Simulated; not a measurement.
# Zr2Zn6, r2SCAN: a self-consistent calculation at fixed positions

Program: an electronic-structure code (development build), plane waves with its own PAW datasets. The cell is a known structure type with other elements put in, at an estimated volume. It was generated, and needn't be a real material.

## Input

Lengths are in Å, energies in eV and positions fractional. Keys for the starting density, mixing and convergence are left out.

```yaml
crystal:
  lattice:
    - [5.523239, 0.0, 0.0]
    - [-2.76162, 4.783268, 0.0]
    - [0.0, 0.0, 4.130896]
  atoms:
    - { symbol: Zr, position: [0.3333, 0.6667, 0.25] }
    - { symbol: Zr, position: [0.6666, 0.3333, 0.75] }
    - { symbol: Zn, position: [0.833, 0.666, 0.25] }
    - { symbol: Zn, position: [0.167, 0.833, 0.75] }
    - { symbol: Zn, position: [0.334, 0.167, 0.25] }
    - { symbol: Zn, position: [0.167, 0.334, 0.75] }
    - { symbol: Zn, position: [0.833, 0.167, 0.25] }
    - { symbol: Zn, position: [0.666, 0.833, 0.75] }
kpoints:
  mp_grid: { grid: [4, 4, 4], shift: [0.0, 0.0, 0.5] }
magnetization:
  spin_polarized: false
scf:
  occupations: { method: fermi_dirac }
  lower_state_search: "off"
hamiltonian:
  pseudopotentials: { kind: paw }
  xc: r2scan
basis:
  ecutwfc: 500
```

## Result

- Free energy: -28345.0089 eV per cell, -3543.1261 eV per atom (its zero depends on the PAW datasets)
- Energy extrapolated to zero smearing: -28344.9556 eV per cell
- Valence electrons: 96
- k-points at the start of the run: 14
- Spin: not polarised

Electrons near each atom are the smooth valence density's integral over a sphere (radii in Å: Zr 1.40, Zn 1.40). The spheres may overlap, only waves up to 11 Å⁻¹ are summed, and the values aren't ionic charges.

| Atom | Electrons |
|---|---|
| Zr 1 | 10.45 |
| Zr 2 | 10.45 |
| Zn 3 | 11.84 |
| Zn 4 | 11.84 |
| Zn 5 | 11.84 |
| Zn 6 | 11.84 |
| Zn 7 | 11.84 |
| Zn 8 | 11.84 |

Long-wave Fourier components of the smooth valence density, as its integral over the cell times exp(-iG·r), in electrons:

| h k l | d, Å | Re | Im |
|---|---|---|---|
| 0 1 0 | 4.783 | 1.21 | 0.00 |
| 1 0 0 | 4.783 | 1.21 | 0.00 |
| 1 -1 0 | 4.783 | 1.21 | 0.00 |
| 0 1 1 | 3.126 | -4.26 | 0.00 |
| 0 1 -1 | 3.126 | 4.26 | 0.00 |
| 1 0 1 | 3.126 | 4.26 | 0.00 |
| 1 0 -1 | 3.126 | -4.26 | 0.00 |
| 1 -1 1 | 3.126 | -4.26 | 0.00 |
| 1 -1 -1 | 3.126 | 4.26 | 0.00 |
| 1 1 0 | 2.762 | -5.61 | 0.00 |
| 1 -2 0 | 2.762 | -5.61 | 0.00 |
| 2 -1 0 | 2.762 | -5.61 | 0.01 |
| 0 2 0 | 2.392 | -26.2 | 0.00 |
| 2 0 0 | 2.392 | -26.2 | 0.00 |

This state isn't known to be the ground state.
